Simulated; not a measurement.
# As2Mn2O7, PBE: a self-consistent calculation at fixed positions

Program: an electronic-structure code (development build), plane waves with its own PAW datasets. The cell is strained, with displaced atoms. It was generated, and needn't be a real material.

## Input

Lengths are in Å, energies in eV and positions fractional. Keys for the starting density, mixing and convergence are left out.

```yaml
crystal:
  lattice:
    - [3.505844, 4.448724, -0.099202]
    - [3.521593, -4.460856, 0.121008]
    - [1.086298, 0.115861, -4.822883]
  atoms:
    - { symbol: As, position: [0.77759, 0.781976, 0.418465] }
    - { symbol: As, position: [0.226993, 0.223643, 0.600216] }
    - { symbol: Mn, position: [0.699634, 0.31367, 0.012751], spin: 4.5 }
    - { symbol: Mn, position: [0.301543, 0.688749, 0.004163], spin: -4.5 }
    - { symbol: O, position: [0.617501, 0.610455, 0.728211] }
    - { symbol: O, position: [0.381382, 0.387106, 0.292667] }
    - { symbol: O, position: [0.006546, 0.001321, 0.491344] }
    - { symbol: O, position: [0.612025, 0.916907, 0.224375] }
    - { symbol: O, position: [0.069956, 0.406128, 0.79351] }
    - { symbol: O, position: [0.400583, 0.076461, 0.776711] }
    - { symbol: O, position: [0.916695, 0.603902, 0.218608] }
kpoints:
  mp_grid: { grid: [4, 4, 4], shift: [0.0, 0.0, 0.0] }
magnetization:
  spin_polarized: true
scf:
  occupations: { method: fermi_dirac }
hamiltonian:
  pseudopotentials: { kind: paw }
  xc: pbe
basis:
  ecutwfc: 420
```

## Result

- Free energy: -21478.6029 eV per cell, -1952.6003 eV per atom (its zero depends on the PAW datasets)
- Energy extrapolated to zero smearing: -21478.6019 eV per cell
- Valence electrons: 102
- k-points at the start of the run: 36
- Spin: collinear
- Total spin moment of the cell: about 0.0 μB

Electrons near each atom are the smooth valence density's integral over a sphere (radii in Å: As 1.40, Mn 1.40, O 0.95). The spheres may overlap, only waves up to 11 Å⁻¹ are summed, and the values aren't ionic charges. The spin moments are the program's own, from other spheres that don't overlap.

| Atom | Electrons | Spin moment, μB |
|---|---|---|
| As 1 | 16.53 | 0.00 |
| As 2 | 16.18 | 0.00 |
| Mn 3 | 13.86 | 4.10 |
| Mn 4 | 13.82 | -4.17 |
| O 5 | 5.75 | 0.00 |
| O 6 | 5.77 | 0.00 |
| O 7 | 5.91 | 0.00 |
| O 8 | 5.73 | 0.01 |
| O 9 | 5.71 | 0.00 |
| O 10 | 5.70 | -0.01 |
| O 11 | 5.76 | 0.00 |

Long-wave Fourier components of the smooth valence density, as its integral over the cell times exp(-iG·r), in electrons:

| h k l | d, Å | Re | Im |
|---|---|---|---|
| 0 1 0 | 5.471 | -7.60 | 0.39 |
| 1 0 0 | 5.397 | -5.75 | 0.49 |
| 0 0 1 | 4.822 | 1.26 | -0.42 |
| 1 -1 0 | 4.451 | 12.1 | -0.32 |
| 1 0 1 | 4.018 | 3.61 | -0.20 |
| 0 1 1 | 3.905 | -0.82 | -0.19 |
| 1 1 0 | 3.430 | -11.1 | 0.23 |
| 0 1 -1 | 3.385 | -29.7 | -0.19 |
| 1 -1 1 | 3.353 | -41.5 | 0.95 |
| 1 0 -1 | 3.284 | -27.3 | 0.10 |
| 1 -1 -1 | 3.193 | -41.7 | -0.39 |
| 1 1 1 | 3.135 | 43.6 | -3.56 |
| 1 -2 0 | 2.737 | 18.4 | 0.05 |
| 0 2 0 | 2.736 | -18.2 | 0.79 |

This state isn't known to be the ground state.
